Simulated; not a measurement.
# FeScF3, ωPBEh: a self-consistent calculation at fixed positions

Program: an electronic-structure code (development build), plane waves with its own PAW datasets. The cell is a known structure type with other elements put in, at an estimated volume. It was generated, and needn't be a real material.

## Input

Lengths are in Å, energies in eV and positions fractional. Keys for the starting density, mixing and convergence are left out.

```yaml
crystal:
  lattice:
    - [3.79962123, 0.0, 0.0]
    - [0.0, 3.79962123, 0.0]
    - [0.0, 0.0, 3.79962123]
  atoms:
    - { symbol: Fe, position: [0.0, 0.0, 0.0], spin: 4.0 }
    - { symbol: Sc, position: [0.5, 0.5, 0.5], spin: 0.0 }
    - { symbol: F, position: [0.5, 0.0, 0.0], spin: 0.0 }
    - { symbol: F, position: [0.0, 0.5, 0.0], spin: 0.0 }
    - { symbol: F, position: [0.0, 0.0, 0.5], spin: 0.0 }
kpoints:
  mp_grid: { grid: [5, 5, 5], shift: [0, 0, 0] }
magnetization:
  spin_polarized: true
scf:
  occupations: { method: fermi_dirac }
hamiltonian:
  pseudopotentials: { kind: paw }
  xc: wpbeh
basis:
  ecutwfc: 420
```

## Result

- Free energy: -9041.9250 eV per cell, -1808.3850 eV per atom (its zero depends on the PAW datasets)
- Energy extrapolated to zero smearing: -9041.9062 eV per cell
- Valence electrons: 48
- k-points at the start of the run: 10
- Spin: collinear
- Total spin moment of the cell: about 2.1 μB

Electrons near each atom are the smooth valence density's integral over a sphere (radii in Å: Fe 1.40, Sc 1.40, F 0.96). The spheres may overlap, only waves up to 11 Å⁻¹ are summed, and the values aren't ionic charges. The spin moments are the program's own, from other spheres that don't overlap.

| Atom | Electrons | Spin moment, μB |
|---|---|---|
| Fe 1 | 16.80 | 3.23 |
| Sc 2 | 9.53 | -1.15 |
| F 3 | 6.84 | 0.06 |
| F 4 | 6.85 | 0.04 |
| F 5 | 6.84 | 0.06 |

Long-wave Fourier components of the smooth valence density, as its integral over the cell times exp(-iG·r), in electrons:

| h k l | d, Å | Re | Im |
|---|---|---|---|
| 0 0 1 | 3.800 | 11.1 | 0.00 |
| 0 1 0 | 3.800 | 11.1 | 0.00 |
| 1 0 0 | 3.800 | 11.1 | 0.00 |
| 0 1 1 | 2.687 | 11.4 | 0.00 |
| 0 1 -1 | 2.687 | 11.4 | 0.00 |
| 1 0 1 | 2.687 | 11.6 | 0.00 |
| 1 0 -1 | 2.687 | 11.4 | 0.00 |
| 1 1 0 | 2.687 | 11.4 | 0.00 |
| 1 -1 0 | 2.687 | 11.4 | 0.00 |
| 1 1 1 | 2.194 | -8.56 | 0.00 |
| 1 1 -1 | 2.194 | -8.68 | 0.00 |
| 1 -1 1 | 2.194 | -8.56 | 0.00 |
| 1 -1 -1 | 2.194 | -8.68 | 0.00 |
| 0 0 2 | 1.900 | 23.6 | 0.00 |

This state isn't known to be the ground state. A hybrid can settle in a wrong state on a partly filled d or f shell, so these values are doubtful.
